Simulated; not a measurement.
# PrMn2Si2, PBE: a self-consistent calculation at fixed positions

Program: an electronic-structure code (development build), plane waves with its own PAW datasets. The cell is strained, with displaced atoms. It was generated, and needn't be a real material.

## Input

Lengths are in Å, energies in eV and positions fractional. Keys for the starting density, mixing and convergence are left out.

```yaml
crystal:
  lattice:
    - [-0.034353, 4.20512, 0.051593]
    - [4.088794, -0.034353, -0.013229]
    - [2.044586, 2.017661, -5.19437]
  atoms:
    - { symbol: Pr, position: [0.992749, 0.966713, 0.005979] }
    - { symbol: Mn, position: [0.726708, 0.252597, 0.493431] }
    - { symbol: Mn, position: [0.242963, 0.745691, 0.49622] }
    - { symbol: Si, position: [0.384723, 0.393267, 0.224048] }
    - { symbol: Si, position: [0.627632, 0.633496, 0.755534] }
kpoints:
  mp_grid: { grid: [5, 5, 4], shift: [0.5, 0.0, 0.0] }
magnetization:
  spin_polarized: false
scf:
  occupations: { method: fermi_dirac }
  lower_state_search: "off"
hamiltonian:
  pseudopotentials: { kind: paw }
  xc: pbe
basis:
  ecutwfc: 420
```

## Result

- Free energy: -16005.0142 eV per cell, -3201.0028 eV per atom (its zero depends on the PAW datasets)
- Energy extrapolated to zero smearing: -16004.7198 eV per cell
- Valence electrons: 51
- k-points at the start of the run: 51
- Spin: not polarised

Electrons near each atom are the smooth valence density's integral over a sphere (radii in Å: Pr 1.40, Mn 1.40, Si 1.40). The spheres may overlap, only waves up to 11 Å⁻¹ are summed, and the values aren't ionic charges.

| Atom | Electrons |
|---|---|
| Pr 1 | 10.39 |
| Mn 2 | 14.51 |
| Mn 3 | 14.49 |
| Si 4 | 3.56 |
| Si 5 | 3.56 |

Long-wave Fourier components of the smooth valence density, as its integral over the cell times exp(-iG·r), in electrons:

| h k l | d, Å | Re | Im |
|---|---|---|---|
| 0 0 1 | 5.212 | -16.3 | -1.19 |
| 1 0 0 | 3.933 | 3.65 | 0.35 |
| 1 0 1 | 3.865 | 6.11 | 0.17 |
| 0 1 1 | 3.814 | 4.87 | 1.37 |
| 0 1 0 | 3.798 | 4.09 | 1.79 |
| 1 -1 0 | 2.955 | -13.1 | -2.66 |
| 1 1 1 | 2.907 | -13.1 | -1.71 |
| 1 0 -1 | 2.712 | 6.53 | 0.34 |
| 0 1 2 | 2.656 | 5.27 | 0.64 |
| 1 0 2 | 2.646 | 4.03 | -0.28 |
| 0 1 -1 | 2.639 | 5.78 | 0.95 |
| 0 0 2 | 2.606 | 21.8 | 0.71 |
| 1 -1 -1 | 2.596 | 23.2 | 0.53 |
| 1 1 0 | 2.553 | 22.6 | 2.93 |

This state isn't known to be the ground state.
